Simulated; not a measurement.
# Bi2C4O4, LDA with spin-orbit coupling: a self-consistent calculation at fixed positions

Program: an electronic-structure code (development build), plane waves with its own PAW datasets. The cell is a known structure type with other elements put in, then strained and with its atoms displaced. It was generated, and needn't be a real material.

## Input

Lengths are in Å, energies in eV and positions fractional. Keys for the starting density, mixing and convergence are left out.

```yaml
crystal:
  lattice:
    - [6.660413, -0.206615, -0.013567]
    - [-0.206615, 6.715643, -0.013943]
    - [-0.013567, -0.013943, 6.34948]
  atoms:
    - { symbol: Bi, position: [0.511004, 0.507268, 0.516597] }
    - { symbol: C, position: [0.212594, 0.18719, 0.170047] }
    - { symbol: C, position: [0.179065, 0.791077, 0.819955] }
    - { symbol: C, position: [0.823889, 0.791177, 0.166189] }
    - { symbol: C, position: [0.826282, 0.206817, 0.821915] }
    - { symbol: Bi, position: [0.969082, 0.006317, 0.017326] }
    - { symbol: O, position: [0.298005, 0.288086, 0.290222] }
    - { symbol: O, position: [0.285845, 0.707215, 0.678303] }
    - { symbol: O, position: [0.70572, 0.689974, 0.295147] }
    - { symbol: O, position: [0.711154, 0.302857, 0.682409] }
kpoints:
  mp_grid: { grid: [3, 3, 3], shift: [0.5, 0.0, 0.5] }
magnetization:
  noncollinear: true
  spin_orbit: true
scf:
  occupations: { method: fermi_dirac }
hamiltonian:
  pseudopotentials: { kind: paw_fr }
  xc: lda
basis:
  ecutwfc: 420
```

## Result

- Free energy: -27422.4530 eV per cell, -2742.2453 eV per atom (its zero depends on the PAW datasets)
- Energy extrapolated to zero smearing: -27422.3510 eV per cell
- Valence electrons: 70
- k-points at the start of the run: 14
- Spin: spinor wavefunctions, with every site's spin moment under 0.01 μB

Electrons near each atom are the smooth valence density's integral over a sphere (radii in Å: Bi 1.40, C 1.06, O 0.95). The spheres may overlap, only waves up to 11 Å⁻¹ are summed, and the values aren't ionic charges.

| Atom | Electrons |
|---|---|
| Bi 1 | 12.81 |
| C 2 | 4.84 |
| C 3 | 4.02 |
| C 4 | 4.32 |
| C 5 | 3.97 |
| Bi 6 | 13.39 |
| O 7 | 6.01 |
| O 8 | 5.77 |
| O 9 | 5.80 |
| O 10 | 5.71 |

Long-wave Fourier components of the smooth valence density, as its integral over the cell times exp(-iG·r), in electrons:

| h k l | d, Å | Re | Im |
|---|---|---|---|
| 0 1 0 | 6.706 | -2.59 | 0.20 |
| 1 0 0 | 6.651 | -0.37 | 3.29 |
| 0 0 1 | 6.349 | -1.09 | -0.42 |
| 1 -1 0 | 4.875 | 25.2 | 0.08 |
| 0 1 -1 | 4.621 | 25.9 | 1.30 |
| 1 0 -1 | 4.603 | 25.8 | 2.25 |
| 0 1 1 | 4.600 | 25.6 | -3.41 |
| 1 1 0 | 4.583 | 24.8 | -0.12 |
| 1 0 1 | 4.583 | 25.6 | 0.31 |
| 1 -1 1 | 3.867 | 0.54 | -23.2 |
| 1 -1 -1 | 3.867 | 2.87 | 27.8 |
| 1 1 -1 | 3.727 | -2.10 | -21.8 |
| 1 1 1 | 3.705 | -1.44 | 27.6 |
| 0 2 0 | 3.353 | -5.63 | -2.72 |

This state isn't known to be the ground state.
